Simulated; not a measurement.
# Ni2Cu2As2S4, r2SCAN: a self-consistent calculation at fixed positions

Program: an electronic-structure code (development build), plane waves with its own PAW datasets. The cell is a known structure type with other elements put in, at an estimated volume. It was generated, and needn't be a real material.

## Input

Lengths are in Å, energies in eV and positions fractional. Keys for the starting density, mixing and convergence are left out.

```yaml
crystal:
  lattice:
    - [3.66286888, 0.0, 0.0]
    - [1.83143494, -7.74117521, 0.0]
    - [0.0, 0.0, -5.7068979]
  atoms:
    - { symbol: Ni, position: [0.233, 0.64, 0.75] }
    - { symbol: Ni, position: [0.873, 0.36, 0.25] }
    - { symbol: Cu, position: [0.506, 0.092, 0.751] }
    - { symbol: Cu, position: [0.598, 0.908, 0.251] }
    - { symbol: As, position: [0.282, 0.54, 0.133] }
    - { symbol: As, position: [0.822, 0.46, 0.633] }
    - { symbol: S, position: [0.466, 0.168, 0.35] }
    - { symbol: S, position: [0.634, 0.832, 0.85] }
    - { symbol: S, position: [0.166, 0.768, 0.35] }
    - { symbol: S, position: [0.934, 0.232, 0.85] }
kpoints:
  mp_grid: { grid: [5, 3, 3], shift: [0.0, 0.5, 0.5] }
magnetization:
  spin_polarized: false
scf:
  occupations: { method: fermi_dirac, width: 0.1198 }
  lower_state_search: "off"
hamiltonian:
  pseudopotentials: { kind: paw }
  xc: r2scan
total_charge: 2
basis:
  ecutwfc: 500
```

## Result

- Free energy: -38329.0643 eV per cell, -3832.9064 eV per atom (its zero depends on the PAW datasets)
- Energy extrapolated to zero smearing: -38328.9269 eV per cell
- Valence electrons: 126
- k-points at the start of the run: 23
- Spin: not polarised

Electrons near each atom are the smooth valence density's integral over a sphere (radii in Å: Ni 1.38, Cu 1.40, As 1.40, S 1.32). The spheres may overlap, only waves up to 11 Å⁻¹ are summed, and the values aren't ionic charges.

| Atom | Electrons |
|---|---|
| Ni 1 | 17.62 |
| Ni 2 | 17.62 |
| Cu 3 | 18.90 |
| Cu 4 | 18.90 |
| As 5 | 14.11 |
| As 6 | 14.11 |
| S 7 | 5.30 |
| S 8 | 5.30 |
| S 9 | 5.45 |
| S 10 | 5.45 |

Long-wave Fourier components of the smooth valence density, as its integral over the cell times exp(-iG·r), in electrons:

| h k l | d, Å | Re | Im |
|---|---|---|---|
| 0 1 0 | 7.741 | -12.0 | 0.00 |
| 0 1 1 | 4.594 | -0.68 | 3.42 |
| 0 1 -1 | 4.594 | 0.68 | 3.42 |
| 0 2 0 | 3.871 | 16.8 | 0.00 |
| 1 0 0 | 3.564 | -14.6 | 4.86 |
| 1 1 0 | 3.564 | -14.6 | 4.86 |
| 0 2 1 | 3.203 | 44.4 | -4.78 |
| 0 2 -1 | 3.203 | -44.4 | -4.78 |
| 1 0 1 | 3.023 | 9.34 | -13.8 |
| 1 0 -1 | 3.023 | -15.8 | -4.85 |
| 1 1 1 | 3.023 | -9.34 | 13.8 |
| 1 1 -1 | 3.023 | 15.8 | 4.85 |
| 1 2 0 | 2.987 | -52.1 | 17.8 |
| 1 -1 0 | 2.987 | -52.1 | 17.8 |

This state isn't known to be the ground state.
